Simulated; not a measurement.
# O8W2Mn2, RPBE: a self-consistent calculation at fixed positions

Program: an electronic-structure code (development build), plane waves with its own PAW datasets. The cell is strained, with displaced atoms. It was generated, and needn't be a real material.

## Input

Lengths are in Å, energies in eV and positions fractional. Keys for the starting density, mixing and convergence are left out.

```yaml
crystal:
  lattice:
    - [4.78396, 0.001681, -0.006365]
    - [0.002004, 5.731922, -0.016522]
    - [-0.108494, -0.01437, 4.951518]
  atoms:
    - { symbol: O, position: [0.247778, 0.366821, 0.394517] }
    - { symbol: O, position: [0.735858, 0.377304, 0.10414] }
    - { symbol: O, position: [0.744805, 0.625596, 0.605923] }
    - { symbol: O, position: [0.256501, 0.631755, 0.893253] }
    - { symbol: O, position: [0.218601, 0.093905, 0.944142] }
    - { symbol: O, position: [0.782411, 0.110241, 0.563571] }
    - { symbol: O, position: [0.781126, 0.895611, 0.057545] }
    - { symbol: O, position: [0.210871, 0.897023, 0.436973] }
    - { symbol: W, position: [0.994468, 0.186165, 0.253431] }
    - { symbol: W, position: [3.6e-05, 0.823447, 0.759128] }
    - { symbol: Mn, position: [0.500664, 0.692722, 0.254634] }
    - { symbol: Mn, position: [0.512446, 0.30984, 0.746961] }
kpoints:
  mp_grid: { grid: [4, 3, 4], shift: [0.5, 0.0, 0.0] }
magnetization:
  spin_polarized: false
scf:
  occupations: { method: gaussian, width: 0.0263 }
  lower_state_search: "off"
hamiltonian:
  pseudopotentials: { kind: paw }
  xc: rpbe
basis:
  ecutwfc: 420
```

## Result

- Free energy: -33153.8466 eV per cell, -2762.8206 eV per atom (its zero depends on the PAW datasets)
- Energy extrapolated to zero smearing: -33153.8410 eV per cell
- Valence electrons: 106
- k-points at the start of the run: 24
- Spin: not polarised

Electrons near each atom are the smooth valence density's integral over a sphere (radii in Å: O 0.95, W 1.40, Mn 1.40). The spheres may overlap, only waves up to 11 Å⁻¹ are summed, and the values aren't ionic charges.

| Atom | Electrons |
|---|---|
| O 1 | 5.83 |
| O 2 | 5.77 |
| O 3 | 5.75 |
| O 4 | 5.79 |
| O 5 | 5.77 |
| O 6 | 5.80 |
| O 7 | 5.80 |
| O 8 | 5.76 |
| W 9 | 13.73 |
| W 10 | 13.69 |
| Mn 11 | 14.34 |
| Mn 12 | 14.39 |

Long-wave Fourier components of the smooth valence density, as its integral over the cell times exp(-iG·r), in electrons:

| h k l | d, Å | Re | Im |
|---|---|---|---|
| 0 1 0 | 5.732 | 2.27 | -0.05 |
| 0 0 1 | 4.951 | -0.06 | 0.05 |
| 1 0 0 | 4.783 | -0.92 | 1.43 |
| 0 1 -1 | 3.758 | -0.55 | 0.92 |
| 0 1 1 | 3.736 | 1.88 | 1.39 |
| 1 1 0 | 3.673 | 20.5 | -1.10 |
| 1 -1 0 | 3.671 | 17.9 | -0.73 |
| 1 0 -1 | 3.481 | 1.11 | 0.03 |
| 1 0 1 | 3.401 | -0.72 | -0.10 |
| 1 1 -1 | 2.981 | 31.1 | -0.78 |
| 1 -1 -1 | 2.969 | -31.2 | -0.40 |
| 1 -1 1 | 2.929 | 30.4 | -1.45 |
| 1 1 1 | 2.920 | -29.7 | 2.12 |
| 0 2 0 | 2.866 | -19.8 | 0.85 |

This state isn't known to be the ground state.
